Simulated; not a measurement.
# Sn2C2Sr3, PBE: a self-consistent calculation at fixed positions

Program: an electronic-structure code (development build), plane waves with its own PAW datasets. The cell is a known structure type with other elements put in, then strained and with its atoms displaced. It was generated, and needn't be a real material.

## Input

Lengths are in Å, energies in eV and positions fractional. Keys for the starting density, mixing and convergence are left out.

```yaml
crystal:
  lattice:
    - [0.010262, -0.034424, 4.746123]
    - [4.358795, -0.010427, 0.009268]
    - [2.151154, 9.619687, -2.437343]
  atoms:
    - { symbol: Sn, position: [0.275881, 0.659171, 0.674786] }
    - { symbol: Sn, position: [0.710981, 0.333774, 0.334113] }
    - { symbol: C, position: [0.449257, 0.105188, 0.868077] }
    - { symbol: C, position: [0.500167, 0.825665, 0.140186] }
    - { symbol: Sr, position: [0.006671, 0.479149, 0.008138] }
    - { symbol: Sr, position: [0.17648, 0.841934, 0.371586] }
    - { symbol: Sr, position: [0.78308, 0.154133, 0.627072] }
kpoints:
  mp_grid: { grid: [4, 4, 2], shift: [0.5, 0.0, 0.5] }
magnetization:
  spin_polarized: false
scf:
  occupations: { method: fermi_dirac }
  lower_state_search: "off"
hamiltonian:
  pseudopotentials: { kind: paw }
  xc: pbe
basis:
  ecutwfc: 420
```

## Result

- Free energy: -23176.1956 eV per cell, -3310.8851 eV per atom (its zero depends on the PAW datasets)
- Energy extrapolated to zero smearing: -23176.1152 eV per cell
- Valence electrons: 66
- k-points at the start of the run: 16
- Spin: not polarised

Electrons near each atom are the smooth valence density's integral over a sphere (radii in Å: Sn 1.40, C 1.06, Sr 1.40). The spheres may overlap, only waves up to 11 Å⁻¹ are summed, and the values aren't ionic charges.

| Atom | Electrons |
|---|---|
| Sn 1 | 12.27 |
| Sn 2 | 12.32 |
| C 3 | 3.08 |
| C 4 | 3.12 |
| Sr 5 | 7.91 |
| Sr 6 | 8.15 |
| Sr 7 | 8.15 |

Long-wave Fourier components of the smooth valence density, as its integral over the cell times exp(-iG·r), in electrons:

| h k l | d, Å | Re | Im |
|---|---|---|---|
| 0 0 1 | 9.607 | -11.2 | -0.29 |
| 0 0 2 | 4.803 | -6.40 | 0.00 |
| 1 0 -1 | 4.623 | -8.59 | -1.27 |
| 1 0 0 | 4.592 | 0.43 | -0.91 |
| 0 1 0 | 4.255 | -6.07 | -0.11 |
| 0 1 1 | 4.246 | -7.86 | 0.78 |
| 1 0 -2 | 3.840 | 12.7 | 0.73 |
| 1 0 1 | 3.787 | 10.7 | -2.08 |
| 0 1 -1 | 3.611 | 1.49 | -0.35 |
| 0 1 2 | 3.595 | 7.51 | -0.37 |
| 1 1 0 | 3.217 | 17.4 | 0.59 |
| 1 -1 -1 | 3.203 | 16.3 | 2.57 |
| 0 0 3 | 3.202 | 25.3 | -1.79 |
| 1 1 -1 | 3.063 | -11.9 | -1.53 |

This state isn't known to be the ground state.
